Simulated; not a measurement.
# Pb3Yb, r2SCAN: a self-consistent calculation at fixed positions

Program: an electronic-structure code (development build), plane waves with its own PAW datasets. The cell is strained, with displaced atoms. It was generated, and needn't be a real material.

## Input

Lengths are in Å, energies in eV and positions fractional. Keys for the starting density, mixing and convergence are left out.

```yaml
crystal:
  lattice:
    - [4.77572, 0.082984, -0.10019]
    - [0.082984, 4.707125, 0.228091]
    - [-0.10019, 0.228091, 4.576685]
  atoms:
    - { symbol: Pb, position: [0.033161, 0.595241, 0.474224] }
    - { symbol: Pb, position: [0.427705, 0.980693, 0.49583] }
    - { symbol: Pb, position: [0.556674, 0.442192, 0.997288] }
    - { symbol: Yb, position: [0.979852, 0.045384, 0.977654] }
kpoints:
  mp_grid: { grid: [4, 4, 4], shift: [0.0, 0.0, 0.5] }
magnetization:
  spin_polarized: false
scf:
  occupations: { method: fermi_dirac }
  lower_state_search: standard
hamiltonian:
  pseudopotentials: { kind: paw }
  xc: r2scan
basis:
  ecutwfc: 500
```

## Result

- Free energy: -49568.2465 eV per cell, -12392.0616 eV per atom (its zero depends on the PAW datasets)
- Energy extrapolated to zero smearing: -49568.2153 eV per cell
- Valence electrons: 66
- k-points at the start of the run: 32
- Spin: not polarised

Electrons near each atom are the smooth valence density's integral over a sphere (radii in Å: Pb 1.40, Yb 1.40). The spheres may overlap, only waves up to 11 Å⁻¹ are summed, and the values aren't ionic charges.

| Atom | Electrons |
|---|---|
| Pb 1 | 12.25 |
| Pb 2 | 12.25 |
| Pb 3 | 12.18 |
| Yb 4 | 22.19 |

Long-wave Fourier components of the smooth valence density, as its integral over the cell times exp(-iG·r), in electrons:

| h k l | d, Å | Re | Im |
|---|---|---|---|
| 1 0 0 | 4.770 | 10.9 | -0.60 |
| 0 1 0 | 4.687 | 11.1 | -2.18 |
| 0 0 1 | 4.557 | 9.41 | 1.02 |
| 0 1 1 | 3.442 | 8.89 | -10.6 |
| 1 1 0 | 3.409 | 12.8 | -1.22 |
| 1 0 -1 | 3.372 | 9.51 | 9.37 |
| 1 -1 0 | 3.281 | 6.56 | -4.28 |
| 1 0 1 | 3.223 | 7.97 | 11.3 |
| 0 1 -1 | 3.116 | 5.77 | -15.7 |
| 1 -1 -1 | 2.800 | 33.7 | 3.25 |
| 1 1 1 | 2.783 | 33.9 | -0.39 |
| 1 1 -1 | 2.679 | 30.6 | -6.55 |
| 1 -1 1 | 2.544 | 28.2 | 9.13 |
| 2 0 0 | 2.385 | 26.5 | 1.98 |

This state isn't known to be the ground state.
